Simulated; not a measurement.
# As2Zn2Yb, PBE +U with spin-orbit coupling: a self-consistent calculation at fixed positions

Program: an electronic-structure code (development build), plane waves with its own PAW datasets. The cell is a known structure type with other elements put in, then strained and with its atoms displaced. It was generated, and needn't be a real material.

## Input

Lengths are in Å, energies in eV and positions fractional. Keys for the starting density, mixing and convergence are left out.

```yaml
crystal:
  lattice:
    - [2.146008, 3.724333, -0.003635]
    - [-2.145003, 3.723752, -0.004999]
    - [0.002249, -0.008215, 7.081748]
  atoms:
    - { symbol: As, position: [0.319678, 0.3493, 0.257429] }
    - { symbol: As, position: [0.651895, 0.65282, 0.71581] }
    - { symbol: Zn, position: [0.333835, 0.339049, 0.611048] }
    - { symbol: Zn, position: [0.715473, 0.68657, 0.381658] }
    - { symbol: Yb, position: [0.01681, 2.7e-05, 0.995312] }
kpoints:
  mp_grid: { grid: [5, 5, 3], shift: [0.5, 0.5, 0.5] }
magnetization:
  noncollinear: true
  spin_orbit: true
scf:
  occupations: { method: fermi_dirac }
hamiltonian:
  pseudopotentials: { kind: paw_fr }
  xc: pbe
  hubbard:
    projectors: all-electron-ortho-atomic
    sites: [{ species: Yb, l: f, u_eff: 7.6 }]
basis:
  ecutwfc: 420
```

## Result

- Free energy: -30164.0991 eV per cell, -6032.8198 eV per atom (its zero depends on the PAW datasets)
- Energy extrapolated to zero smearing: -30164.0975 eV per cell
- Valence electrons: 78
- k-points at the start of the run: 38
- Spin: spinor wavefunctions, with every site's spin moment under 0.01 μB

Electrons near each atom are the smooth valence density's integral over a sphere (radii in Å: As 1.40, Zn 1.40, Yb 1.40). The spheres may overlap, only waves up to 11 Å⁻¹ are summed, and the values aren't ionic charges.

| Atom | Electrons |
|---|---|
| As 1 | 14.19 |
| As 2 | 14.21 |
| Zn 3 | 11.27 |
| Zn 4 | 11.30 |
| Yb 5 | 22.08 |

Eigenvalues of the Hubbard occupation matrices (spin and orbital together):

- Yb 5 4f: 1.00 1.00 1.00 1.00 1.00 1.00 1.00 1.00 1.00 1.00 1.00 1.00 1.00 1.00

Long-wave Fourier components of the smooth valence density, as its integral over the cell times exp(-iG·r), in electrons:

| h k l | d, Å | Re | Im |
|---|---|---|---|
| 0 0 1 | 7.082 | 1.76 | -0.05 |
| 1 1 0 | 3.724 | -3.10 | 0.11 |
| 1 0 0 | 3.719 | 0.13 | -1.96 |
| 0 1 0 | 3.718 | -3.43 | 0.76 |
| 0 0 2 | 3.541 | -0.95 | -2.45 |
| 1 1 -1 | 3.299 | 15.9 | -6.79 |
| 0 1 -1 | 3.294 | 32.0 | -1.80 |
| 1 0 -1 | 3.293 | 31.1 | -1.17 |
| 1 1 1 | 3.293 | 37.5 | 2.07 |
| 1 0 1 | 3.291 | 16.1 | -6.33 |
| 0 1 1 | 3.289 | 18.1 | -1.65 |
| 1 1 -2 | 2.569 | 13.9 | 0.13 |
| 0 1 -2 | 2.566 | 33.6 | -3.57 |
| 1 0 -2 | 2.565 | 32.6 | -5.50 |

This state isn't known to be the ground state.
